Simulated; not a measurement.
# As2Mn2Yb, PBE: a self-consistent calculation at fixed positions

Program: an electronic-structure code (development build), plane waves with its own PAW datasets. The cell is strained, with displaced atoms. It was generated, and needn't be a real material.

## Input

Lengths are in Å, energies in eV and positions fractional. Keys for the starting density, mixing and convergence are left out.

```yaml
crystal:
  lattice:
    - [2.123806, 3.699495, -0.006866]
    - [-2.113951, 3.693805, -0.00752]
    - [0.001079, -0.013687, 7.018992]
  atoms:
    - { symbol: As, position: [0.346111, 0.33413, 0.20942] }
    - { symbol: As, position: [0.613491, 0.728274, 0.747319] }
    - { symbol: Mn, position: [0.282231, 0.453462, 0.638108] }
    - { symbol: Mn, position: [0.647111, 0.664092, 0.367609] }
    - { symbol: Yb, position: [0.01741, 0.999869, 0.986842] }
kpoints:
  mp_grid: { grid: [5, 5, 3], shift: [0.0, 0.5, 0.5] }
magnetization:
  spin_polarized: false
scf:
  occupations: { method: fermi_dirac }
  lower_state_search: "off"
hamiltonian:
  pseudopotentials: { kind: paw }
  xc: pbe
basis:
  ecutwfc: 420
```

## Result

- Free energy: -31304.1373 eV per cell, -6260.8275 eV per atom (its zero depends on the PAW datasets)
- Energy extrapolated to zero smearing: -31303.9208 eV per cell
- Valence electrons: 84
- k-points at the start of the run: 38
- Spin: not polarised

Electrons near each atom are the smooth valence density's integral over a sphere (radii in Å: As 1.40, Mn 1.40, Yb 1.40). The spheres may overlap, only waves up to 11 Å⁻¹ are summed, and the values aren't ionic charges.

| Atom | Electrons |
|---|---|
| As 1 | 14.06 |
| As 2 | 14.20 |
| Mn 3 | 14.20 |
| Mn 4 | 14.07 |
| Yb 5 | 22.04 |

Long-wave Fourier components of the smooth valence density, as its integral over the cell times exp(-iG·r), in electrons:

| h k l | d, Å | Re | Im |
|---|---|---|---|
| 0 0 1 | 7.019 | 6.82 | 2.59 |
| 1 1 0 | 3.697 | 1.85 | -0.41 |
| 1 0 0 | 3.681 | -6.16 | -6.05 |
| 0 1 0 | 3.672 | -6.04 | 8.07 |
| 0 0 2 | 3.510 | -6.01 | -2.72 |
| 1 1 -1 | 3.276 | 16.8 | -1.76 |
| 1 1 1 | 3.265 | 21.9 | 2.79 |
| 1 0 -1 | 3.262 | 22.1 | -5.58 |
| 1 0 1 | 3.258 | 20.8 | -0.79 |
| 0 1 -1 | 3.257 | 36.4 | -8.03 |
| 0 1 1 | 3.251 | 16.2 | -5.40 |
| 1 1 -2 | 2.550 | 1.50 | -3.67 |
| 1 0 -2 | 2.542 | 45.7 | -1.56 |
| 1 1 2 | 2.540 | 44.5 | -0.09 |

This state isn't known to be the ground state.
